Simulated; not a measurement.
# O6TaYBa2, PBE: a self-consistent calculation at fixed positions

Program: an electronic-structure code (development build), plane waves with its own PAW datasets. The cell is disordered. It was generated, and needn't be a real material.

## Input

Lengths are in Å, energies in eV and positions fractional. Keys for the starting density, mixing and convergence are left out.

```yaml
crystal:
  lattice:
    - [5.322512, 0.109045, -0.360124]
    - [-1.041069, 4.941225, -0.173722]
    - [0.820759, 1.034315, 5.703108]
  atoms:
    - { symbol: O, position: [0.715743, 0.394634, 0.827645] }
    - { symbol: O, position: [0.459262, 0.534613, 0.644047] }
    - { symbol: O, position: [0.843331, 0.622764, 0.092649] }
    - { symbol: O, position: [0.131215, 0.220474, 0.20367] }
    - { symbol: Ta, position: [0.981772, 0.100786, 0.7755] }
    - { symbol: O, position: [0.550872, 0.471231, 0.05195] }
    - { symbol: O, position: [0.82833, 0.933885, 0.144721] }
    - { symbol: "Y", position: [0.430319, 0.896398, 0.955113] }
    - { symbol: Ba, position: [0.077741, 0.659994, 0.457064] }
    - { symbol: Ba, position: [0.579413, 0.168929, 0.418223] }
kpoints:
  mp_grid: { grid: [4, 4, 3], shift: [0.5, 0.5, 0.0] }
magnetization:
  spin_polarized: false
scf:
  occupations: { method: fermi_dirac }
  lower_state_search: "off"
hamiltonian:
  pseudopotentials: { kind: paw }
  xc: pbe
basis:
  ecutwfc: 420
```

## Result

- Free energy: -29071.1905 eV per cell, -2907.1190 eV per atom (its zero depends on the PAW datasets)
- Energy extrapolated to zero smearing: -29071.0758 eV per cell
- Valence electrons: 80
- k-points at the start of the run: 24
- Spin: not polarised

Electrons near each atom are the smooth valence density's integral over a sphere (radii in Å: O 0.95, Ta 1.40, Y 1.40, Ba 1.40). The spheres may overlap, only waves up to 11 Å⁻¹ are summed, and the values aren't ionic charges.

| Atom | Electrons |
|---|---|
| O 1 | 5.51 |
| O 2 | 5.50 |
| O 3 | 5.49 |
| O 4 | 5.42 |
| Ta 5 | 11.06 |
| O 6 | 5.53 |
| O 7 | 5.56 |
| Y 8 | 8.94 |
| Ba 9 | 7.55 |
| Ba 10 | 7.57 |

Long-wave Fourier components of the smooth valence density, as the integral over the cell of the density times exp(-iG·r), in electrons:

| h k l | d, Å | Re | Im |
|---|---|---|---|
| 0 0 1 | 5.789 | 10.5 | 2.20 |
| 1 0 0 | 5.219 | 0.21 | 8.53 |
| 0 1 0 | 4.927 | 1.17 | -3.81 |
| 1 0 1 | 4.085 | -2.48 | 4.78 |
| 0 1 1 | 4.012 | 6.45 | 2.08 |
| 1 -1 0 | 3.989 | 6.62 | -1.70 |
| 1 0 -1 | 3.696 | -1.60 | 9.72 |
| 0 1 -1 | 3.537 | 0.40 | 3.13 |
| 1 -1 -1 | 3.326 | 9.52 | -0.06 |
| 1 1 0 | 3.280 | 9.01 | -4.14 |
| 1 -1 1 | 3.245 | 2.73 | -1.69 |
| 1 1 1 | 3.054 | 6.48 | 2.30 |
| 0 0 2 | 2.894 | -0.69 | -4.64 |
| 1 1 -1 | 2.688 | -9.82 | -23.7 |

This state isn't known to be the ground state.
